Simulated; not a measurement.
# MoLuSr2O6, PBE +U: a self-consistent calculation at fixed positions

Program: an electronic-structure code (development build), plane waves with its own PAW datasets. The cell is a known structure type with other elements put in, at an estimated volume. It was generated, and needn't be a real material.

## Input

Lengths are in Å, energies in eV and positions fractional. Keys for the starting density, mixing and convergence are left out.

```yaml
crystal:
  lattice:
    - [0.0, 4.2017791, 4.2017791]
    - [4.2017791, 0.0, 4.2017791]
    - [4.2017791, 4.2017791, 0.0]
  atoms:
    - { symbol: Mo, position: [0.0, 0.0, 0.0], spin: 1.0 }
    - { symbol: Lu, position: [0.5, 0.5, 0.5] }
    - { symbol: Sr, position: [0.25, 0.25, 0.25] }
    - { symbol: Sr, position: [0.75, 0.75, 0.75] }
    - { symbol: O, position: [0.761793867, 0.238206133, 0.238206133] }
    - { symbol: O, position: [0.238206133, 0.761793867, 0.761793867] }
    - { symbol: O, position: [0.238206133, 0.761793867, 0.238206133] }
    - { symbol: O, position: [0.761793867, 0.238206133, 0.761793867] }
    - { symbol: O, position: [0.238206133, 0.238206133, 0.761793867] }
    - { symbol: O, position: [0.761793867, 0.761793867, 0.238206133] }
kpoints:
  mp_grid: { grid: [4, 4, 4], shift: [0.0, 0.0, 0.0] }
magnetization:
  spin_polarized: true
scf:
  occupations: { method: fermi_dirac }
hamiltonian:
  pseudopotentials: { kind: paw }
  xc: pbe
  hubbard:
    projectors: all-electron-ortho-atomic
    sites: [{ species: Mo, l: d, u_eff: 2.03 }]
basis:
  ecutwfc: 420
```

## Result

- Free energy: -30191.8278 eV per cell, -3019.1828 eV per atom (its zero depends on the PAW datasets)
- Energy extrapolated to zero smearing: -30191.7966 eV per cell
- Valence electrons: 95
- k-points at the start of the run: 36 (the crystal's symmetry wasn't imposed)
- Spin: collinear
- Total spin moment of the cell: about 1.0 μB

Electrons near each atom are the smooth valence density's integral over a sphere (radii in Å: Mo 1.40, Lu 1.40, Sr 1.40, O 0.95). The spheres may overlap, only waves up to 11 Å⁻¹ are summed, and the values aren't ionic charges. The spin moments are the program's own, from other spheres that don't overlap.

| Atom | Electrons | Spin moment, μB |
|---|---|---|
| Mo 1 | 13.13 | 0.58 |
| Lu 2 | 23.23 | 0.01 |
| Sr 3 | 7.93 | 0.01 |
| Sr 4 | 7.93 | 0.01 |
| O 5 | 5.69 | -0.01 |
| O 6 | 5.69 | -0.01 |
| O 7 | 5.69 | -0.01 |
| O 8 | 5.69 | -0.01 |
| O 9 | 5.69 | -0.01 |
| O 10 | 5.69 | -0.01 |

Eigenvalues of the Hubbard occupation matrices (spin up; spin down):

- Mo 1 4d: 0.39 0.39 0.45 0.45 0.83; 0.26 0.29 0.29 0.38 0.38

Long-wave Fourier components of the smooth valence density, as its integral over the cell times exp(-iG·r), in electrons:

| h k l | d, Å | Re | Im |
|---|---|---|---|
| 0 0 1 | 4.852 | -8.04 | 0.00 |
| 0 1 0 | 4.852 | -8.05 | 0.00 |
| 1 0 0 | 4.852 | -8.04 | 0.00 |
| 1 1 1 | 4.852 | -8.04 | 0.00 |
| 0 1 1 | 4.202 | 28.0 | 0.00 |
| 1 0 1 | 4.202 | 28.0 | 0.00 |
| 1 1 0 | 4.202 | 28.0 | 0.00 |
| 0 1 -1 | 2.971 | 24.8 | 0.00 |
| 1 0 -1 | 2.971 | 24.9 | 0.00 |
| 1 1 2 | 2.971 | 24.9 | 0.00 |
| 1 2 1 | 2.971 | 24.8 | 0.00 |
| 1 -1 0 | 2.971 | 24.8 | 0.00 |
| 2 1 1 | 2.971 | 24.9 | 0.00 |
| 0 1 2 | 2.534 | -9.81 | 0.00 |

This state isn't known to be the ground state.
